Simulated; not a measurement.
# TaGa3Ge, r2SCAN: a self-consistent calculation at fixed positions

Program: an electronic-structure code (development build), plane waves with its own PAW datasets. The cell is a crystal's, with a point defect. It was generated, and needn't be a real material.

## Input

Lengths are in Å, energies in eV and positions fractional. Keys for the starting density, mixing and convergence are left out.

```yaml
crystal:
  lattice:
    - [-0.008622, 3.964123, -0.038899]
    - [3.932089, -0.008622, -0.037684]
    - [2.005356, 2.022779, -4.543681]
  atoms:
    - { symbol: Ta, position: [0.994729, 0.998523, 0.002253] }
    - { symbol: Ga, position: [0.488867, 0.476004, 0.004391] }
    - { symbol: Ga, position: [0.242953, 0.742009, 0.505179] }
    - { symbol: Ga, position: [0.763049, 0.238417, 0.495473] }
    - { symbol: Ge, position: [0.740747, 0.726897, 0.579038] }
kpoints:
  mp_grid: { grid: [5, 5, 4], shift: [0.0, 0.5, 0.5] }
magnetization:
  spin_polarized: false
scf:
  occupations: { method: fermi_dirac }
  lower_state_search: "off"
hamiltonian:
  pseudopotentials: { kind: paw }
  xc: r2scan
basis:
  ecutwfc: 500
```

## Result

- Free energy: -25605.6441 eV per cell, -5121.1288 eV per atom (its zero depends on the PAW datasets)
- Energy extrapolated to zero smearing: -25605.6067 eV per cell
- Valence electrons: 66
- k-points at the start of the run: 50
- Spin: not polarised

Electrons near each atom are the smooth valence density's integral over a sphere (radii in Å: Ta 1.40, Ga 1.40, Ge 1.40). The spheres may overlap, only waves up to 11 Å⁻¹ are summed, and the values aren't ionic charges.

| Atom | Electrons |
|---|---|
| Ta 1 | 11.14 |
| Ga 2 | 12.93 |
| Ga 3 | 13.19 |
| Ga 4 | 13.22 |
| Ge 5 | 15.57 |

Long-wave Fourier components of the smooth valence density, as its integral over the cell times exp(-iG·r), in electrons:

| h k l | d, Å | Re | Im |
|---|---|---|---|
| 0 0 1 | 4.504 | -11.7 | 5.17 |
| 1 0 1 | 3.655 | -7.26 | -10.0 |
| 0 1 1 | 3.629 | -6.50 | -11.4 |
| 1 0 0 | 3.602 | -1.41 | 10.2 |
| 0 1 0 | 3.578 | -3.28 | 9.13 |
| 1 -1 0 | 2.798 | 6.66 | 0.03 |
| 1 1 1 | 2.785 | 6.03 | -1.61 |
| 1 0 2 | 2.417 | 3.74 | 4.88 |
| 0 1 2 | 2.409 | 4.39 | 4.74 |
| 1 1 2 | 2.398 | 22.5 | 8.06 |
| 1 -1 1 | 2.377 | 21.2 | 2.56 |
| 1 -1 -1 | 2.376 | 20.4 | -4.82 |
| 1 0 -1 | 2.371 | -0.28 | -7.60 |
| 0 1 -1 | 2.364 | 2.16 | -7.92 |

This state isn't known to be the ground state.
